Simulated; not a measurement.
# Ag2In2Li4, PBEsol: a self-consistent calculation at fixed positions

Program: an electronic-structure code (development build), plane waves with its own PAW datasets. The cell is a crystal's, with a point defect. It was generated, and needn't be a real material.

## Input

Lengths are in Å, energies in eV and positions fractional. Keys for the starting density, mixing and convergence are left out.

```yaml
crystal:
  lattice:
    - [-3.342164, 6.425141, 3.006433]
    - [3.304682, -0.088712, 3.146374]
    - [3.266005, 3.199508, -0.050035]
  atoms:
    - { symbol: Ag, position: [0.370237, 0.093618, 0.776731] }
    - { symbol: Ag, position: [0.885558, 0.677504, 0.704155] }
    - { symbol: In, position: [0.98665, 0.001616, 0.041112] }
    - { symbol: Li, position: [0.508317, 0.480525, 0.958277] }
    - { symbol: Li, position: [0.115679, 0.329665, 0.27689] }
    - { symbol: Li, position: [0.621037, 0.842676, 0.282631] }
    - { symbol: In, position: [0.253902, 0.745305, 0.487457] }
    - { symbol: Li, position: [0.76085, 0.248593, 0.485329] }
kpoints:
  mp_grid: { grid: [3, 5, 5], shift: [0.0, 0.0, 0.5] }
magnetization:
  spin_polarized: false
scf:
  occupations: { method: gaussian, width: 0.0177 }
  lower_state_search: "off"
hamiltonian:
  pseudopotentials: { kind: paw }
  xc: pbesol
basis:
  ecutwfc: 420
```

## Result

- Free energy: -26908.7417 eV per cell, -3363.5927 eV per atom (its zero depends on the PAW datasets)
- Energy extrapolated to zero smearing: -26908.7415 eV per cell
- Valence electrons: 76
- k-points at the start of the run: 38
- Spin: not polarised

Electrons near each atom are the smooth valence density's integral over a sphere (radii in Å: Ag 1.40, In 1.40, Li 1.40). The spheres may overlap, only waves up to 11 Å⁻¹ are summed, and the values aren't ionic charges.

| Atom | Electrons |
|---|---|
| Ag 1 | 18.17 |
| Ag 2 | 18.25 |
| In 3 | 11.68 |
| Li 4 | 2.72 |
| Li 5 | 2.89 |
| Li 6 | 2.70 |
| In 7 | 11.62 |
| Li 8 | 2.74 |

Long-wave Fourier components of the smooth valence density, as the integral over the cell of the density times exp(-iG·r), in electrons:

| h k l | d, Å | Re | Im |
|---|---|---|---|
| 1 0 0 | 7.361 | 10.1 | -9.04 |
| 0 1 1 | 3.920 | 6.77 | -9.72 |
| 1 0 1 | 3.909 | 3.01 | 0.96 |
| 0 1 0 | 3.858 | 12.7 | 11.6 |
| 1 -1 0 | 3.792 | 2.19 | -23.2 |
| 0 0 1 | 3.734 | -2.82 | 21.3 |
| 2 0 0 | 3.681 | 1.29 | 26.4 |
| 1 1 1 | 3.654 | -1.38 | -26.1 |
| 1 -1 -1 | 3.294 | -11.3 | 0.97 |
| 2 0 1 | 3.226 | -10.2 | -0.51 |
| 1 1 0 | 3.135 | -8.86 | 1.66 |
| 2 -1 0 | 3.032 | 8.99 | 10.6 |
| 1 0 -1 | 2.950 | 0.56 | 4.25 |
| 2 1 1 | 2.867 | 2.37 | 2.25 |

This state isn't known to be the ground state.
